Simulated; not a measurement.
# As2Sr2Au2, r2SCAN: a self-consistent calculation at fixed positions

Program: an electronic-structure code (development build), plane waves with its own PAW datasets. The cell is a known structure type with other elements put in, at an estimated volume. It was generated, and needn't be a real material.

## Input

Lengths are in Å, energies in eV and positions fractional. Keys for the starting density, mixing and convergence are left out.

```yaml
crystal:
  lattice:
    - [4.322532, 0.0, 0.0]
    - [-2.161266, 3.743425, 0.0]
    - [0.0, 0.0, 8.276252]
  atoms:
    - { symbol: As, position: [0.3333, 0.6667, 0.25] }
    - { symbol: As, position: [0.6666, 0.3333, 0.75] }
    - { symbol: Sr, position: [0.0, 0.0, 0.0] }
    - { symbol: Sr, position: [0.0, 0.0, 0.5] }
    - { symbol: Au, position: [0.3333, 0.6667, 0.75] }
    - { symbol: Au, position: [0.6666, 0.3333, 0.25] }
kpoints:
  mp_grid: { grid: [5, 5, 2], shift: [0.0, 0.0, 0.0] }
magnetization:
  spin_polarized: false
scf:
  occupations: { method: cold, width: 0.025 }
  lower_state_search: "off"
hamiltonian:
  pseudopotentials: { kind: paw }
  xc: r2scan
basis:
  ecutwfc: 500
```

## Result

- Free energy: -43172.3365 eV per cell, -7195.3894 eV per atom (its zero depends on the PAW datasets)
- Energy extrapolated to zero smearing: -43172.3363 eV per cell
- Valence electrons: 88
- k-points at the start of the run: 18
- Spin: not polarised

Electrons near each atom are the smooth valence density's integral over a sphere (radii in Å: As 1.40, Sr 1.40, Au 1.40). The spheres may overlap, only waves up to 11 Å⁻¹ are summed, and the values aren't ionic charges.

| Atom | Electrons |
|---|---|
| As 1 | 14.39 |
| As 2 | 14.39 |
| Sr 3 | 8.08 |
| Sr 4 | 8.08 |
| Au 5 | 18.12 |
| Au 6 | 18.12 |

Long-wave Fourier components of the smooth valence density, as its integral over the cell times exp(-iG·r), in electrons:

| h k l | d, Å | Re | Im |
|---|---|---|---|
| 0 0 2 | 4.138 | -40.5 | 0.00 |
| 0 1 0 | 3.743 | -13.7 | 0.00 |
| 1 0 0 | 3.743 | -13.7 | -0.01 |
| 1 -1 0 | 3.743 | -13.7 | -0.01 |
| 0 1 1 | 3.411 | -3.55 | 0.00 |
| 0 1 -1 | 3.411 | 3.55 | 0.00 |
| 1 0 1 | 3.411 | 3.55 | 0.00 |
| 1 0 -1 | 3.411 | -3.55 | 0.00 |
| 1 -1 1 | 3.411 | -3.55 | 0.00 |
| 1 -1 -1 | 3.411 | 3.55 | 0.00 |
| 0 1 2 | 2.776 | 28.8 | 0.00 |
| 0 1 -2 | 2.776 | 28.8 | 0.00 |
| 1 0 2 | 2.776 | 28.8 | 0.01 |
| 1 0 -2 | 2.776 | 28.8 | 0.01 |

This state isn't known to be the ground state.
